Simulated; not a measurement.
# Au2Li4Sb2, PBE: a self-consistent calculation at fixed positions

Program: an electronic-structure code (development build), plane waves with its own PAW datasets. The cell is strained, with displaced atoms. It was generated, and needn't be a real material.

## Input

Lengths are in Å, energies in eV and positions fractional. Keys for the starting density, mixing and convergence are left out.

```yaml
crystal:
  lattice:
    - [-6.049445, 3.232295, 3.302774]
    - [2.987514, 0.107286, 3.121071]
    - [3.093466, 3.368447, 0.001335]
  atoms:
    - { symbol: Au, position: [0.346086, 0.192286, 0.040761] }
    - { symbol: Au, position: [0.905601, 0.469311, 0.707531] }
    - { symbol: Li, position: [0.215376, 0.676482, 0.78817] }
    - { symbol: Li, position: [0.735594, 0.341653, 0.223886] }
    - { symbol: Sb, position: [0.994415, 0.874571, 0.042847] }
    - { symbol: Sb, position: [0.490672, 0.514738, 0.506449] }
    - { symbol: Li, position: [0.17493, 0.38668, 0.434764] }
    - { symbol: Li, position: [0.568491, 0.907809, 0.870774] }
kpoints:
  mp_grid: { grid: [3, 5, 5], shift: [0.0, 0.5, 0.5] }
magnetization:
  spin_polarized: false
scf:
  occupations: { method: fermi_dirac }
  lower_state_search: "off"
hamiltonian:
  pseudopotentials: { kind: paw }
  xc: pbe
basis:
  ecutwfc: 420
```

## Result

- Free energy: -40087.9403 eV per cell, -5010.9925 eV per atom (its zero depends on the PAW datasets)
- Energy extrapolated to zero smearing: -40087.9307 eV per cell
- Valence electrons: 80
- k-points at the start of the run: 38
- Spin: not polarised

Electrons near each atom are the smooth valence density's integral over a sphere (radii in Å: Au 1.40, Li 1.40, Sb 1.40). The spheres may overlap, only waves up to 11 Å⁻¹ are summed, and the values aren't ionic charges.

| Atom | Electrons |
|---|---|
| Au 1 | 18.09 |
| Au 2 | 18.11 |
| Li 3 | 3.53 |
| Li 4 | 2.89 |
| Sb 5 | 13.45 |
| Sb 6 | 13.39 |
| Li 7 | 3.28 |
| Li 8 | 2.98 |

Long-wave Fourier components of the smooth valence density, as the integral over the cell of the density times exp(-iG·r), in electrons:

| h k l | d, Å | Re | Im |
|---|---|---|---|
| 1 0 0 | 7.349 | 3.70 | -6.15 |
| 0 0 1 | 3.960 | 9.97 | 8.42 |
| 0 1 0 | 3.741 | -13.7 | -7.27 |
| 1 -1 -1 | 3.712 | 7.82 | -1.51 |
| 1 0 -1 | 3.701 | 15.2 | -18.5 |
| 0 1 1 | 3.694 | 24.2 | -17.8 |
| 2 0 0 | 3.674 | 17.0 | 22.8 |
| 1 -1 0 | 3.535 | 8.39 | -18.5 |
| 1 0 1 | 3.305 | 0.34 | -1.12 |
| 1 1 0 | 3.164 | -5.46 | 1.63 |
| 2 -1 -1 | 3.030 | -2.10 | 4.46 |
| 1 1 1 | 3.001 | -2.05 | 3.57 |
| 2 0 -1 | 2.896 | 2.26 | 2.64 |
| 2 -1 0 | 2.821 | -15.7 | -17.4 |

This state isn't known to be the ground state.
